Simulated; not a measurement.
# Ti2Ge2La2, PBE: a self-consistent calculation at fixed positions

Program: an electronic-structure code (development build), plane waves with its own PAW datasets. The cell is a known structure type with other elements put in, then strained and with its atoms displaced. It was generated, and needn't be a real material.

## Input

Lengths are in Å, energies in eV and positions fractional. Keys for the starting density, mixing and convergence are left out.

```yaml
crystal:
  lattice:
    - [4.170809, -0.004239, -0.00328]
    - [-0.004239, 4.186783, 0.004017]
    - [-0.006169, 0.007554, 7.908231]
  atoms:
    - { symbol: Ti, position: [0.78622, 0.264253, 0.993555] }
    - { symbol: Ti, position: [0.223209, 0.711114, 0.011924] }
    - { symbol: Ge, position: [0.260517, 0.260055, 0.234814] }
    - { symbol: Ge, position: [0.7473, 0.757623, 0.748652] }
    - { symbol: La, position: [0.244661, 0.267175, 0.656461] }
    - { symbol: La, position: [0.726268, 0.725638, 0.354835] }
kpoints:
  mp_grid: { grid: [4, 4, 3], shift: [0.0, 0.0, 0.0] }
magnetization:
  spin_polarized: false
scf:
  occupations: { method: fermi_dirac }
  lower_state_search: "off"
hamiltonian:
  pseudopotentials: { kind: paw }
  xc: pbe
basis:
  ecutwfc: 420
```

## Result

- Free energy: -26092.5467 eV per cell, -4348.7578 eV per atom (its zero depends on the PAW datasets)
- Energy extrapolated to zero smearing: -26092.4083 eV per cell
- Valence electrons: 74
- k-points at the start of the run: 26
- Spin: not polarised

Electrons near each atom are the smooth valence density's integral over a sphere (radii in Å: Ti 1.40, Ge 1.40, La 1.40). The spheres may overlap, only waves up to 11 Å⁻¹ are summed, and the values aren't ionic charges.

| Atom | Electrons |
|---|---|
| Ti 1 | 10.78 |
| Ti 2 | 10.81 |
| Ge 3 | 13.17 |
| Ge 4 | 13.13 |
| La 5 | 8.31 |
| La 6 | 8.32 |

Long-wave Fourier components of the smooth valence density, as its integral over the cell times exp(-iG·r), in electrons:

| h k l | d, Å | Re | Im |
|---|---|---|---|
| 0 0 1 | 7.908 | 12.3 | 0.08 |
| 0 1 0 | 4.187 | -4.88 | -0.26 |
| 1 0 0 | 4.171 | 1.93 | -0.15 |
| 0 0 2 | 3.954 | -8.58 | -2.67 |
| 0 1 1 | 3.703 | -13.9 | -0.15 |
| 0 1 -1 | 3.697 | 9.76 | -3.16 |
| 1 0 -1 | 3.692 | 17.4 | -2.79 |
| 1 0 1 | 3.687 | -10.1 | -0.17 |
| 1 -1 0 | 2.958 | 12.8 | 2.66 |
| 1 1 0 | 2.952 | -13.5 | 1.34 |
| 0 1 2 | 2.877 | -8.79 | 0.24 |
| 0 1 -2 | 2.872 | 4.96 | -0.07 |
| 1 0 -2 | 2.872 | 13.7 | 0.88 |
| 1 0 2 | 2.867 | -6.38 | -0.30 |

This state isn't known to be the ground state.
